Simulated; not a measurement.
# K6Cl6O12, r2SCAN: a self-consistent calculation at fixed positions

Program: an electronic-structure code (development build), plane waves with its own PAW datasets. The cell is a slab in vacuum. It was generated, and needn't be a real material.

## Input

Lengths are in Å, energies in eV and positions fractional. Keys for the starting density, mixing and convergence are left out.

```yaml
crystal:
  lattice:
    - [6.057809, 0.0, 0.0]
    - [-3.202344, 7.86334, 0.0]
    - [0.0, 0.0, 19.917613]
  atoms:
    - { symbol: K, position: [0.070552, 0.974314, 0.020495] }
    - { symbol: K, position: [0.487159, 0.824744, 0.165185] }
    - { symbol: K, position: [0.913333, 0.662365, 0.30614] }
    - { symbol: K, position: [0.278784, 0.393667, 0.094302] }
    - { symbol: K, position: [0.692179, 0.238705, 0.234043] }
    - { symbol: K, position: [0.12458, 0.085956, 0.376297] }
    - { symbol: Cl, position: [0.88658, 0.616636, 0.121073] }
    - { symbol: Cl, position: [0.306464, 0.461801, 0.259522] }
    - { symbol: Cl, position: [0.733137, 0.309011, 0.40284] }
    - { symbol: Cl, position: [0.66481, 0.175034, 0.067664] }
    - { symbol: Cl, position: [0.095097, 0.022112, 0.207405] }
    - { symbol: Cl, position: [0.509135, 0.864538, 0.348849] }
    - { symbol: O, position: [0.700643, 0.667395, 0.078625] }
    - { symbol: O, position: [0.123082, 0.505657, 0.219742] }
    - { symbol: O, position: [0.549776, 0.349193, 0.362202] }
    - { symbol: O, position: [0.853345, 0.13076, 0.106836] }
    - { symbol: O, position: [0.275971, 0.972621, 0.247784] }
    - { symbol: O, position: [0.696408, 0.823159, 0.389103] }
    - { symbol: O, position: [0.436516, 0.132781, 0.106482] }
    - { symbol: O, position: [0.872446, 0.98164, 0.248871] }
    - { symbol: O, position: [0.285282, 0.818209, 0.391419] }
    - { symbol: O, position: [0.122587, 0.664947, 0.079125] }
    - { symbol: O, position: [0.543951, 0.50884, 0.21988] }
    - { symbol: O, position: [0.967189, 0.356265, 0.360542] }
kpoints:
  mp_grid: { grid: [3, 3, 1], shift: [0.0, 0.0, 0.0] }
magnetization:
  spin_polarized: false
scf:
  occupations: { method: fermi_dirac, width: 0.0313 }
  lower_state_search: "off"
hamiltonian:
  pseudopotentials: { kind: paw }
  xc: r2scan
basis:
  ecutwfc: 500
```

## Result

- Free energy: -22563.2283 eV per cell, -940.1345 eV per atom (its zero depends on the PAW datasets)
- Energy extrapolated to zero smearing: -22563.2224 eV per cell
- Valence electrons: 168
- k-points at the start of the run: 5
- Spin: not polarised

Electrons near each atom are the smooth valence density's integral over a sphere (radii in Å: K 1.40, Cl 1.28, O 0.95). The spheres may overlap, only waves up to 11 Å⁻¹ are summed, and the values aren't ionic charges.

| Atom | Electrons |
|---|---|
| K 1 | 7.81 |
| K 2 | 7.86 |
| K 3 | 7.85 |
| K 4 | 7.84 |
| K 5 | 7.85 |
| K 6 | 7.84 |
| Cl 7 | 7.31 |
| Cl 8 | 7.62 |
| Cl 9 | 7.63 |
| Cl 10 | 7.78 |
| Cl 11 | 7.78 |
| Cl 12 | 7.72 |
| O 13 | 5.75 |
| O 14 | 5.87 |
| O 15 | 5.87 |
| O 16 | 5.83 |
| O 17 | 5.84 |
| O 18 | 5.83 |
| O 19 | 5.89 |
| O 20 | 5.88 |
| O 21 | 5.85 |
| O 22 | 5.78 |
| O 23 | 5.82 |
| O 24 | 5.79 |

Long-wave Fourier components of the smooth valence density, as the integral over the cell of the density times exp(-iG·r), in electrons:

| h k l | d, Å | Re | Im |
|---|---|---|---|
| 0 0 1 | 19.918 | 20.1 | -121 |
| 0 0 2 | 9.959 | -28.0 | -9.46 |
| 0 1 0 | 7.863 | 8.23 | -1.35 |
| 0 1 1 | 7.314 | 0.41 | -1.44 |
| 0 1 -1 | 7.314 | 1.97 | 2.54 |
| 0 0 3 | 6.639 | 14.3 | -29.6 |
| 0 1 2 | 6.171 | 5.87 | 3.34 |
| 0 1 -2 | 6.171 | 5.96 | -4.68 |
| 1 -1 0 | 5.694 | -2.07 | -6.56 |
| 1 0 0 | 5.610 | 3.77 | 3.15 |
| 1 -1 1 | 5.475 | 3.31 | 0.91 |
| 1 -1 -1 | 5.475 | 7.36 | -4.64 |
| 1 0 1 | 5.400 | 5.65 | -3.48 |
| 1 0 -1 | 5.400 | 1.96 | -3.55 |

This state isn't known to be the ground state.
